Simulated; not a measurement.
# Ir2LiO6Ni2, r2SCAN: a self-consistent calculation at fixed positions

Program: an electronic-structure code (development build), plane waves with its own PAW datasets. The cell is a crystal's, with a point defect. It was generated, and needn't be a real material.

## Input

Lengths are in Å, energies in eV and positions fractional. Keys for the starting density, mixing and convergence are left out.

```yaml
crystal:
  lattice:
    - [2.495263, 4.170492, 0.02266]
    - [2.496361, -4.171126, 0.103802]
    - [1.549636, 0.055199, -5.869027]
  atoms:
    - { symbol: Ir, position: [0.336341, 0.672491, 0.015506] }
    - { symbol: Ir, position: [0.653006, 0.336614, 0.985098] }
    - { symbol: Li, position: [0.017267, 0.980449, 0.971112] }
    - { symbol: O, position: [0.350151, 0.416956, 0.855164] }
    - { symbol: O, position: [0.573902, 0.578327, 0.19816] }
    - { symbol: O, position: [0.753955, 0.085035, 0.836912] }
    - { symbol: O, position: [0.923278, 0.275201, 0.155534] }
    - { symbol: O, position: [0.274761, 0.949117, 0.164905] }
    - { symbol: O, position: [0.011295, 0.715674, 0.870613] }
    - { symbol: Ni, position: [0.777604, 0.149426, 0.469874] }
    - { symbol: Ni, position: [0.4824, 0.451433, 0.487734] }
kpoints:
  mp_grid: { grid: [4, 4, 3], shift: [0.0, 0.0, 0.5] }
magnetization:
  spin_polarized: false
scf:
  occupations: { method: fermi_dirac }
  lower_state_search: "off"
hamiltonian:
  pseudopotentials: { kind: paw }
  xc: r2scan
basis:
  ecutwfc: 500
```

## Result

- Free energy: -39191.1351 eV per cell, -3562.8305 eV per atom (its zero depends on the PAW datasets)
- Energy extrapolated to zero smearing: -39190.9799 eV per cell
- Valence electrons: 109
- k-points at the start of the run: 26
- Spin: not polarised

Electrons near each atom are the smooth valence density's integral over a sphere (radii in Å: Ir 1.40, Li 1.40, O 0.95, Ni 1.38). The spheres may overlap, only waves up to 11 Å⁻¹ are summed, and the values aren't ionic charges.

| Atom | Electrons |
|---|---|
| Ir 1 | 17.73 |
| Ir 2 | 17.63 |
| Li 3 | 6.25 |
| O 4 | 6.08 |
| O 5 | 5.95 |
| O 6 | 5.84 |
| O 7 | 5.86 |
| O 8 | 5.86 |
| O 9 | 5.95 |
| Ni 10 | 17.40 |
| Ni 11 | 17.75 |

Long-wave Fourier components of the smooth valence density, as its integral over the cell times exp(-iG·r), in electrons:

| h k l | d, Å | Re | Im |
|---|---|---|---|
| 0 0 1 | 5.906 | 16.4 | -5.47 |
| 0 1 0 | 4.207 | -17.1 | -17.5 |
| 1 0 0 | 4.189 | -22.3 | 12.9 |
| 1 -1 0 | 4.170 | -4.42 | 8.01 |
| 1 0 1 | 3.813 | 3.70 | -10.4 |
| 0 1 1 | 3.783 | -5.09 | 16.1 |
| 1 -1 1 | 3.438 | -11.4 | -6.76 |
| 1 -1 -1 | 3.376 | -14.3 | -9.62 |
| 0 1 -1 | 3.155 | -2.69 | 15.1 |
| 1 0 -1 | 3.123 | 4.59 | -16.4 |
| 0 0 2 | 2.953 | 35.8 | 9.73 |
| 1 0 2 | 2.692 | -24.1 | 9.29 |
| 0 1 2 | 2.667 | -5.66 | -12.8 |
| 1 1 1 | 2.455 | -18.3 | -13.0 |

This state isn't known to be the ground state.
